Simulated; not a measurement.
# Cu2O4Ga2, r2SCAN: a self-consistent calculation at fixed positions

Program: an electronic-structure code (development build), plane waves with its own PAW datasets. The cell matches entry 1531589 of the Crystallography Open Database, at 1.000 times its volume per atom.

## Input

Lengths are in Å, energies in eV and positions fractional. Keys for the starting density, mixing and convergence are left out.

```yaml
crystal:
  lattice:
    - [3.01082201, 0.0, 0.0]
    - [-1.50541101, 2.60744586, 0.0]
    - [0.0, 0.0, 11.4402237]
  atoms:
    - { symbol: Cu, position: [0.3333, 0.6667, 0.25] }
    - { symbol: Cu, position: [0.6666, 0.3333, 0.75] }
    - { symbol: O, position: [0.3333, 0.6667, 0.0882] }
    - { symbol: O, position: [0.6666, 0.3333, 0.5882] }
    - { symbol: O, position: [0.3333, 0.6667, 0.4118] }
    - { symbol: O, position: [0.6667, 0.3334, 0.9118] }
    - { symbol: Ga, position: [0.0, 0.0, 0.0] }
    - { symbol: Ga, position: [0.0, 0.0, 0.5] }
kpoints:
  mp_grid: { grid: [7, 7, 2], shift: [0.0, 0.0, 0.5] }
magnetization:
  spin_polarized: true
scf:
  occupations: { method: fermi_dirac }
hamiltonian:
  pseudopotentials: { kind: paw }
  xc: r2scan
basis:
  ecutwfc: 500
```

## Result

- Free energy: -23118.9733 eV per cell, -2889.8717 eV per atom (its zero depends on the PAW datasets)
- Energy extrapolated to zero smearing: -23118.9731 eV per cell
- Valence electrons: 88
- k-points at the start of the run: 49
- Spin: collinear, with every site's spin moment under 0.01 μB

Electrons near each atom are the smooth valence density's integral over a sphere (radii in Å: Cu 1.40, O 0.95, Ga 1.40). The spheres may overlap, only waves up to 11 Å⁻¹ are summed, and the values aren't ionic charges.

| Atom | Electrons |
|---|---|
| Cu 1 | 18.89 |
| Cu 2 | 18.89 |
| O 3 | 5.78 |
| O 4 | 5.78 |
| O 5 | 5.78 |
| O 6 | 5.78 |
| Ga 7 | 12.70 |
| Ga 8 | 12.70 |

Long-wave Fourier components of the smooth valence density, as the integral over the cell of the density times exp(-iG·r), in electrons:

| h k l | d, Å | Re | Im |
|---|---|---|---|
| 0 0 2 | 5.720 | -2.20 | 0.00 |
| 0 0 4 | 2.860 | 35.7 | 0.00 |
| 1 -1 0 | 2.607 | -5.05 | -0.01 |
| 1 0 0 | 2.607 | -5.04 | -0.01 |
| 0 1 0 | 2.607 | -5.04 | 0.00 |
| 1 -1 1 | 2.542 | 30.4 | 0.01 |
| 1 -1 -1 | 2.542 | -30.4 | -0.01 |
| 1 0 1 | 2.542 | -30.4 | -0.01 |
| 1 0 -1 | 2.542 | 30.4 | 0.01 |
| 0 1 1 | 2.542 | 30.4 | 0.00 |
| 0 1 -1 | 2.542 | -30.4 | 0.00 |
| 1 -1 2 | 2.373 | 25.3 | 0.00 |
| 1 -1 -2 | 2.373 | 25.3 | 0.00 |
| 1 0 2 | 2.373 | 25.3 | 0.01 |

This state isn't known to be the ground state.
